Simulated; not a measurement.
# Al2C6, HSE06: a self-consistent calculation at fixed positions

Program: an electronic-structure code (development build), plane waves with its own PAW datasets. The cell is a known structure type with other elements put in, then strained and with its atoms displaced. It was generated, and needn't be a real material.

## Input

Lengths are in Å, energies in eV and positions fractional. Keys for the starting density, mixing and convergence are left out.

```yaml
crystal:
  lattice:
    - [4.764029, -0.008944, 0.111434]
    - [-2.38976, 4.175771, -0.088985]
    - [0.086245, -0.029732, 3.711368]
  atoms:
    - { symbol: Al, position: [0.318877, 0.681504, 0.22549] }
    - { symbol: Al, position: [0.609131, 0.241739, 0.787614] }
    - { symbol: C, position: [0.755156, 0.608147, 0.276626] }
    - { symbol: C, position: [0.089156, 0.752383, 0.735121] }
    - { symbol: C, position: [0.316069, 0.122519, 0.250455] }
    - { symbol: C, position: [0.148449, 0.334477, 0.750639] }
    - { symbol: C, position: [0.820395, 0.167073, 0.240792] }
    - { symbol: C, position: [0.668603, 0.857083, 0.677717] }
kpoints:
  mp_grid: { grid: [3, 3, 3], shift: [0, 0, 0] }
magnetization:
  spin_polarized: false
scf:
  occupations: { method: methfessel_paxton, width: 0.1773 }
hamiltonian:
  pseudopotentials: { kind: paw }
  xc: hse06
basis:
  ecutwfc: 420
```

## Result

The hybrid ran on the mesh above. Its free energy and density were then corrected to a 4×4×5 mesh, by adding the change that a PBE run showed between the two meshes.

- Free energy: -2556.4726 eV per cell, -319.5591 eV per atom (its zero depends on the PAW datasets)
- Valence electrons: 30
- k-points at the start of the run: 14
- Spin: not polarised

Electrons near each atom are the smooth valence density's integral over a sphere (radii in Å: Al 1.40, C 1.06). The spheres may overlap, only waves up to 11 Å⁻¹ are summed, and the values aren't ionic charges.

| Atom | Electrons |
|---|---|
| Al 1 | 2.52 |
| Al 2 | 2.74 |
| C 3 | 3.34 |
| C 4 | 3.35 |
| C 5 | 3.43 |
| C 6 | 3.31 |
| C 7 | 3.41 |
| C 8 | 3.44 |

Long-wave Fourier components of the smooth valence density, as its integral over the cell times exp(-iG·r), in electrons:

| h k l | d, Å | Re | Im |
|---|---|---|---|
| 0 1 0 | 4.171 | 1.32 | -0.17 |
| 1 -1 0 | 4.140 | 0.20 | 0.22 |
| 1 0 0 | 4.129 | 1.49 | 1.15 |
| 0 0 1 | 3.708 | -1.27 | -0.27 |
| 1 -1 1 | 2.831 | -3.93 | -0.69 |
| 1 0 1 | 2.804 | 2.88 | 0.96 |
| 0 1 -1 | 2.793 | 2.86 | -0.64 |
| 0 1 1 | 2.750 | -3.32 | -1.82 |
| 1 0 -1 | 2.715 | -2.37 | -2.54 |
| 1 -1 -1 | 2.698 | 2.77 | 0.00 |
| 1 -2 0 | 2.404 | -3.18 | 0.57 |
| 1 1 0 | 2.398 | -3.28 | -0.25 |
| 2 -1 0 | 2.380 | -3.35 | 0.12 |
| 0 2 0 | 2.085 | -2.16 | -1.08 |

This state isn't known to be the ground state.
